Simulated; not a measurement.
# PbTiO3, ωPBEh: a self-consistent calculation at fixed positions

Program: an electronic-structure code (development build), plane waves with its own PAW datasets. The cell matches entry 2107534 of the Crystallography Open Database, at 1.016 times its volume per atom.

## Input

Lengths are in Å, energies in eV and positions fractional. Keys for the starting density, mixing and convergence are left out.

```yaml
crystal:
  lattice:
    - [3.99489166, 0.0, 0.0]
    - [0.0, 3.99489166, 0.0]
    - [0.0, 0.0, 3.99489166]
  atoms:
    - { symbol: Pb, position: [0.0, 0.0, 0.0] }
    - { symbol: Ti, position: [0.5, 0.5, 0.5], spin: 1.0 }
    - { symbol: O, position: [0.0, 0.5, 0.5] }
    - { symbol: O, position: [0.5, 0.0, 0.5] }
    - { symbol: O, position: [0.5, 0.5, 0.0] }
kpoints:
  mp_grid: { grid: [3, 3, 3], shift: [0, 0, 0] }
magnetization:
  spin_polarized: true
scf:
  occupations: { method: gaussian, width: 0.0357 }
hamiltonian:
  pseudopotentials: { kind: paw }
  xc: wpbeh
basis:
  ecutwfc: 420
```

## Result

The hybrid ran on the mesh above. Its free energy and density were then corrected to a 5×5×5 mesh, by adding the change that a PBE run showed between the two meshes.

- Free energy: -16104.3116 eV per cell, -3220.8623 eV per atom (its zero depends on the PAW datasets)
- Valence electrons: 44
- k-points at the start of the run: 4
- Spin: collinear, with every site's spin moment under 0.01 μB

Electrons near each atom are the smooth valence density's integral over a sphere (radii in Å: Pb 1.40, Ti 1.40, O 0.95). The spheres may overlap, only waves up to 11 Å⁻¹ are summed, and the values aren't ionic charges.

| Atom | Electrons |
|---|---|
| Pb 1 | 11.71 |
| Ti 2 | 11.57 |
| O 3 | 5.71 |
| O 4 | 5.71 |
| O 5 | 5.71 |

Long-wave Fourier components of the smooth valence density, as its integral over the cell times exp(-iG·r), in electrons:

| h k l | d, Å | Re | Im |
|---|---|---|---|
| 0 0 1 | 3.995 | -4.32 | 0.00 |
| 0 1 0 | 3.995 | -4.32 | 0.00 |
| 1 0 0 | 3.995 | -4.32 | 0.00 |
| 0 1 1 | 2.825 | 9.35 | 0.00 |
| 0 1 -1 | 2.825 | 9.35 | 0.00 |
| 1 0 1 | 2.825 | 9.35 | 0.00 |
| 1 0 -1 | 2.825 | 9.35 | 0.00 |
| 1 1 0 | 2.825 | 9.35 | 0.00 |
| 1 -1 0 | 2.825 | 9.35 | 0.00 |
| 1 1 1 | 2.307 | 10.7 | 0.00 |
| 1 1 -1 | 2.307 | 10.7 | 0.00 |
| 1 -1 1 | 2.307 | 10.7 | 0.00 |
| 1 -1 -1 | 2.307 | 10.7 | 0.00 |
| 0 0 2 | 1.997 | 18.1 | 0.00 |

This state isn't known to be the ground state. A hybrid can settle in a wrong state on a partly filled d or f shell, so these values are doubtful.
